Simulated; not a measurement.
# Hg2Si2Sm2, PBE: a self-consistent calculation at fixed positions

Program: an electronic-structure code (development build), plane waves with its own PAW datasets. The cell is a known structure type with other elements put in, then strained and with its atoms displaced. It was generated, and needn't be a real material.

## Input

Lengths are in Å, energies in eV and positions fractional. Keys for the starting density, mixing and convergence are left out.

```yaml
crystal:
  lattice:
    - [4.761066, -0.108639, -0.059567]
    - [-0.108639, 4.496019, 0.007997]
    - [-0.106299, 0.014271, 8.308844]
  atoms:
    - { symbol: Hg, position: [0.730403, 0.24937, 0.005294] }
    - { symbol: Hg, position: [0.248424, 0.737727, 0.992034] }
    - { symbol: Si, position: [0.25353, 0.225601, 0.233328] }
    - { symbol: Si, position: [0.757716, 0.742502, 0.769352] }
    - { symbol: Sm, position: [0.257069, 0.259672, 0.62456] }
    - { symbol: Sm, position: [0.759481, 0.766277, 0.374376] }
kpoints:
  mp_grid: { grid: [4, 4, 2], shift: [0.0, 0.5, 0.0] }
magnetization:
  spin_polarized: false
scf:
  occupations: { method: fermi_dirac }
  lower_state_search: "off"
hamiltonian:
  pseudopotentials: { kind: paw }
  xc: pbe
basis:
  ecutwfc: 420
```

## Result

- Free energy: -45378.7389 eV per cell, -7563.1231 eV per atom (its zero depends on the PAW datasets)
- Energy extrapolated to zero smearing: -45377.8684 eV per cell
- Valence electrons: 80
- k-points at the start of the run: 16
- Spin: not polarised

Electrons near each atom are the smooth valence density's integral over a sphere (radii in Å: Hg 1.40, Si 1.40, Sm 1.40). The spheres may overlap, only waves up to 11 Å⁻¹ are summed, and the values aren't ionic charges.

| Atom | Electrons |
|---|---|
| Hg 1 | 18.50 |
| Hg 2 | 18.50 |
| Si 3 | 2.91 |
| Si 4 | 2.92 |
| Sm 5 | 13.58 |
| Sm 6 | 13.58 |

Long-wave Fourier components of the smooth valence density, as its integral over the cell times exp(-iG·r), in electrons:

| h k l | d, Å | Re | Im |
|---|---|---|---|
| 0 0 1 | 8.307 | 17.7 | 0.23 |
| 1 0 0 | 4.756 | -1.60 | -0.14 |
| 0 1 0 | 4.492 | -0.43 | -0.07 |
| 1 0 -1 | 4.173 | -14.6 | 0.60 |
| 0 0 2 | 4.153 | 26.7 | 0.59 |
| 1 0 1 | 4.083 | 10.9 | -0.61 |
| 0 1 1 | 3.956 | 8.68 | -1.65 |
| 0 1 -1 | 3.947 | -11.5 | 1.76 |
| 1 -1 0 | 3.345 | -5.35 | -0.52 |
| 1 1 0 | 3.192 | 5.68 | 5.08 |
| 1 0 -2 | 3.168 | 15.0 | -1.25 |
| 1 -1 -1 | 3.124 | -38.2 | -0.81 |
| 1 0 2 | 3.090 | -17.5 | 0.88 |
| 1 -1 1 | 3.082 | -37.8 | -1.28 |

This state isn't known to be the ground state.
